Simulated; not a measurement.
# Rb2, HSE06: a self-consistent calculation at fixed positions

Program: an electronic-structure code (development build), plane waves with its own PAW datasets. The cell is strained, with displaced atoms. It was generated, and needn't be a real material.

## Input

Lengths are in Å, energies in eV and positions fractional. Keys for the starting density, mixing and convergence are left out.

```yaml
crystal:
  lattice:
    - [-5.482439, 0.036904, 5.570809]
    - [2.717563, -2.690602, 2.743296]
    - [2.711529, 2.715436, 2.774166]
  atoms:
    - { symbol: Rb, position: [0.008843, 0.017776, 0.013747] }
    - { symbol: Rb, position: [0.472788, 0.518109, 0.477994] }
kpoints:
  mp_grid: { grid: [2, 3, 3], shift: [0, 0, 0] }
magnetization:
  spin_polarized: false
scf:
  occupations: { method: gaussian, width: 0.0512 }
hamiltonian:
  pseudopotentials: { kind: paw }
  xc: hse06
basis:
  ecutwfc: 420
```

## Result

The hybrid ran on the mesh above. Its free energy and density were then corrected to a 3×4×4 mesh, by adding the change that a PBE run showed between the two meshes.

- Free energy: -6539.5823 eV per cell, -3269.7912 eV per atom (its zero depends on the PAW datasets)
- Valence electrons: 18
- k-points at the start of the run: 10
- Spin: not polarised

Electrons near each atom are the smooth valence density's integral over a sphere (radii in Å: Rb 1.40). The spheres may overlap, only waves up to 11 Å⁻¹ are summed, and the values aren't ionic charges.

| Atom | Electrons |
|---|---|
| Rb 1 | 7.44 |
| Rb 2 | 7.44 |

Long-wave Fourier components of the smooth valence density, as its integral over the cell times exp(-iG·r), in electrons:

| h k l | d, Å | Re | Im |
|---|---|---|---|
| 1 0 0 | 7.815 | 0.10 | -1.75 |
| 0 0 1 | 4.445 | 0.03 | -1.33 |
| 2 0 0 | 3.907 | 10.5 | 1.21 |
| 1 0 1 | 3.892 | 10.5 | 0.88 |
| 0 1 1 | 3.870 | 10.6 | -0.93 |
| 1 1 0 | 3.849 | 10.6 | -0.58 |
| 1 -1 0 | 3.844 | 10.5 | 1.80 |
| 1 0 -1 | 3.836 | 10.7 | 0.34 |
| 1 1 1 | 3.490 | -0.06 | -2.18 |
| 2 0 1 | 2.960 | 0.38 | -2.70 |
| 2 1 0 | 2.929 | 0.00 | -1.81 |
| 2 -1 0 | 2.925 | 0.41 | -1.77 |
| 2 0 -1 | 2.910 | 0.08 | -0.91 |
| 2 1 1 | 2.772 | 7.09 | 0.20 |

This state isn't known to be the ground state.
